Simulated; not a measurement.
# Ti4Si4Li4, PBE: a self-consistent calculation at fixed positions

Program: an electronic-structure code (development build), plane waves with its own PAW datasets. The cell is a known structure type with other elements put in, at an estimated volume. It was generated, and needn't be a real material.

## Input

Lengths are in Å, energies in eV and positions fractional. Keys for the starting density, mixing and convergence are left out.

```yaml
crystal:
  lattice:
    - [1.72512406, 2.98800166, 0.0]
    - [-1.72512406, 2.98800166, 0.0]
    - [0.0, 0.0, 20.2219834]
  atoms:
    - { symbol: Ti, position: [0.0, 0.0, 0.178935], spin: 1.0 }
    - { symbol: Ti, position: [0.0, 0.0, 0.678935], spin: 1.0 }
    - { symbol: Ti, position: [0.0, 0.0, 0.428935], spin: 1.0 }
    - { symbol: Ti, position: [0.0, 0.0, 0.928935], spin: 1.0 }
    - { symbol: Si, position: [0.33333, 0.33334, 0.23685] }
    - { symbol: Si, position: [0.33333, 0.33334, 0.73685] }
    - { symbol: Si, position: [0.66667, 0.66666, 0.48685] }
    - { symbol: Si, position: [0.66667, 0.66666, 0.98685] }
    - { symbol: Li, position: [0.66667, 0.66666, 0.32185] }
    - { symbol: Li, position: [0.66667, 0.66666, 0.82185] }
    - { symbol: Li, position: [0.33333, 0.33334, 0.07185] }
    - { symbol: Li, position: [0.33333, 0.33334, 0.57185] }
kpoints:
  mp_grid: { grid: [6, 6, 1], shift: [0.0, 0.0, 0.0] }
magnetization:
  spin_polarized: true
scf:
  occupations: { method: fermi_dirac, width: 0.0153 }
hamiltonian:
  pseudopotentials: { kind: paw }
  xc: pbe
basis:
  ecutwfc: 420
```

## Result

- Free energy: -13356.1126 eV per cell, -1113.0094 eV per atom (its zero depends on the PAW datasets)
- Energy extrapolated to zero smearing: -13356.1095 eV per cell
- Valence electrons: 76
- k-points at the start of the run: 7
- Spin: collinear
- Total spin moment of the cell: about 2.4 μB

Electrons near each atom are the smooth valence density's integral over a sphere (radii in Å: Ti 1.40, Si 1.40, Li 1.40). The spheres may overlap, only waves up to 11 Å⁻¹ are summed, and the values aren't ionic charges. The spin moments are the program's own, from other spheres that don't overlap.

| Atom | Electrons | Spin moment, μB |
|---|---|---|
| Ti 1 | 11.14 | 0.28 |
| Ti 2 | 11.14 | 0.28 |
| Ti 3 | 11.14 | 0.28 |
| Ti 4 | 11.14 | 0.28 |
| Si 5 | 3.68 | -0.02 |
| Si 6 | 3.68 | -0.02 |
| Si 7 | 3.68 | -0.02 |
| Si 8 | 3.68 | -0.02 |
| Li 9 | 2.76 | 0.03 |
| Li 10 | 2.76 | 0.03 |
| Li 11 | 2.76 | 0.03 |
| Li 12 | 2.76 | 0.03 |

Long-wave Fourier components of the smooth valence density, as its integral over the cell times exp(-iG·r), in electrons:

| h k l | d, Å | Re | Im |
|---|---|---|---|
| 0 0 4 | 5.056 | -0.25 | 32.8 |
| 1 1 0 | 2.988 | 23.0 | 0.00 |
| 0 1 0 | 2.988 | 23.0 | 0.00 |
| 1 0 0 | 2.988 | 23.0 | 0.00 |
| 1 1 2 | 2.865 | 5.54 | 0.62 |
| 1 1 -2 | 2.865 | -5.54 | 0.62 |
| 0 1 2 | 2.865 | -5.54 | -0.62 |
| 0 1 -2 | 2.865 | 5.54 | -0.62 |
| 1 0 2 | 2.865 | -5.54 | -0.62 |
| 1 0 -2 | 2.865 | 5.54 | -0.62 |
| 1 1 4 | 2.572 | -5.44 | 27.7 |
| 1 1 -4 | 2.572 | -5.44 | -27.7 |
| 0 1 4 | 2.572 | -5.44 | 27.7 |
| 0 1 -4 | 2.572 | -5.44 | -27.7 |

This state isn't known to be the ground state.
